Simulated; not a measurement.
# FePbAg2Se4, a composed functional: a self-consistent calculation at fixed positions

Program: an electronic-structure code (development build), plane waves with its own PAW datasets. The cell is a known structure type with other elements put in, at an estimated volume. It was generated, and needn't be a real material.

## Input

Lengths are in Å, energies in eV and positions fractional. Keys for the starting density, mixing and convergence are left out.

```yaml
crystal:
  lattice:
    - [0.0, 6.07499, 0.0]
    - [6.07499, 0.0, 0.0]
    - [3.037495, 3.037495, -5.799816]
  atoms:
    - { symbol: Fe, position: [0.0, 0.0, 0.0] }
    - { symbol: Pb, position: [0.5, 0.5, 0.0] }
    - { symbol: Ag, position: [0.25, 0.75, 0.5] }
    - { symbol: Ag, position: [0.75, 0.25, 0.5] }
    - { symbol: Se, position: [0.377, 0.377, 0.736] }
    - { symbol: Se, position: [0.623, 0.113, 0.264] }
    - { symbol: Se, position: [0.887, 0.887, 0.736] }
    - { symbol: Se, position: [0.113, 0.623, 0.264] }
kpoints:
  mp_grid: { grid: [4, 4, 3], shift: [0.5, 0.5, 0.5] }
magnetization:
  spin_polarized: false
scf:
  occupations: { method: fermi_dirac }
  lower_state_search: "off"
hamiltonian:
  pseudopotentials: { kind: paw }
  xc: { exchange: r2scan, correlation: pbe }
basis:
  ecutwfc: 500
```

## Result

- Free energy: -53520.9783 eV per cell, -6690.1223 eV per atom (its zero depends on the PAW datasets)
- Energy extrapolated to zero smearing: -53520.8616 eV per cell
- Valence electrons: 132
- k-points at the start of the run: 16
- Spin: not polarised

Electrons near each atom are the smooth valence density's integral over a sphere (radii in Å: Fe 1.40, Pb 1.40, Ag 1.40, Se 1.40). The spheres may overlap, only waves up to 11 Å⁻¹ are summed, and the values aren't ionic charges.

| Atom | Electrons |
|---|---|
| Fe 1 | 15.09 |
| Pb 2 | 12.01 |
| Ag 3 | 18.18 |
| Ag 4 | 18.18 |
| Se 5 | 15.10 |
| Se 6 | 15.10 |
| Se 7 | 15.10 |
| Se 8 | 15.10 |

Long-wave Fourier components of the smooth valence density, as its integral over the cell times exp(-iG·r), in electrons:

| h k l | d, Å | Re | Im |
|---|---|---|---|
| 0 0 1 | 5.800 | -12.9 | 0.00 |
| 0 1 0 | 5.382 | 4.27 | 0.00 |
| 0 1 1 | 5.382 | 4.27 | 0.00 |
| 1 0 0 | 5.382 | 4.27 | 0.00 |
| 1 0 1 | 5.382 | 4.27 | 0.00 |
| 1 1 1 | 4.296 | -7.60 | 0.00 |
| 1 -1 0 | 4.296 | -7.60 | 0.00 |
| 1 1 0 | 3.452 | 48.3 | 47.1 |
| 1 1 2 | 3.452 | 48.3 | -47.1 |
| 1 -1 1 | 3.452 | 48.3 | 47.1 |
| 1 -1 -1 | 3.452 | 48.3 | -47.1 |
| 0 1 2 | 3.262 | 2.67 | 0.00 |
| 0 1 -1 | 3.262 | 2.68 | 0.00 |
| 1 0 2 | 3.262 | 2.67 | 0.00 |

This state isn't known to be the ground state.
